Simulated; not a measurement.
# Sc6RhTe2, PBE: a self-consistent calculation at fixed positions

Program: an electronic-structure code (development build), plane waves with its own PAW datasets. The cell is strained, with displaced atoms. It was generated, and needn't be a real material.

## Input

Lengths are in Å, energies in eV and positions fractional. Keys for the starting density, mixing and convergence are left out.

```yaml
crystal:
  lattice:
    - [3.847507, 6.642203, 0.113219]
    - [-3.916849, 6.682238, 0.221447]
    - [-0.053818, 0.096082, 3.793811]
  atoms:
    - { symbol: Sc, position: [0.206491, 0.772344, 0.988266] }
    - { symbol: Sc, position: [0.76495, 0.031282, 0.039746] }
    - { symbol: Sc, position: [0.037735, 0.235854, 0.957935] }
    - { symbol: Sc, position: [0.614081, 0.385681, 0.427489] }
    - { symbol: Sc, position: [0.432265, 0.961339, 0.534065] }
    - { symbol: Sc, position: [0.004471, 0.603191, 0.505695] }
    - { symbol: Rh, position: [0.029441, 0.001181, 0.505279] }
    - { symbol: Te, position: [0.341522, 0.279327, 0.01782] }
    - { symbol: Te, position: [0.673543, 0.659885, 0.015004] }
kpoints:
  mp_grid: { grid: [3, 3, 5], shift: [0.5, 0.0, 0.0] }
magnetization:
  spin_polarized: false
scf:
  occupations: { method: fermi_dirac }
  lower_state_search: "off"
hamiltonian:
  pseudopotentials: { kind: paw }
  xc: pbe
basis:
  ecutwfc: 420
```

## Result

- Free energy: -33183.0619 eV per cell, -3687.0069 eV per atom (its zero depends on the PAW datasets)
- Energy extrapolated to zero smearing: -33182.9033 eV per cell
- Valence electrons: 115
- k-points at the start of the run: 23
- Spin: not polarised

Electrons near each atom are the smooth valence density's integral over a sphere (radii in Å: Sc 1.40, Rh 1.40, Te 1.40). The spheres may overlap, only waves up to 11 Å⁻¹ are summed, and the values aren't ionic charges.

| Atom | Electrons |
|---|---|
| Sc 1 | 9.79 |
| Sc 2 | 9.68 |
| Sc 3 | 9.81 |
| Sc 4 | 9.52 |
| Sc 5 | 9.63 |
| Sc 6 | 9.50 |
| Rh 7 | 16.50 |
| Te 8 | 14.35 |
| Te 9 | 14.30 |

Long-wave Fourier components of the smooth valence density, as its integral over the cell times exp(-iG·r), in electrons:

| h k l | d, Å | Re | Im |
|---|---|---|---|
| 0 1 0 | 6.732 | 11.5 | -2.24 |
| 1 0 0 | 6.678 | 7.51 | -2.03 |
| 1 1 0 | 6.656 | 3.34 | -4.42 |
| 1 -1 0 | 3.881 | 16.4 | -9.25 |
| 1 2 0 | 3.868 | 20.4 | 0.98 |
| 2 1 0 | 3.837 | 19.1 | 2.96 |
| 0 0 1 | 3.789 | 10.0 | -2.67 |
| 0 1 1 | 3.374 | -9.25 | -1.02 |
| 1 1 1 | 3.366 | -7.67 | -1.97 |
| 0 2 0 | 3.366 | -0.61 | -4.31 |
| 2 0 0 | 3.339 | 6.54 | -10.8 |
| 2 2 0 | 3.328 | 10.4 | 1.91 |
| 1 0 1 | 3.297 | -3.62 | 4.39 |
| 1 0 -1 | 3.294 | -13.8 | -4.29 |

This state isn't known to be the ground state.
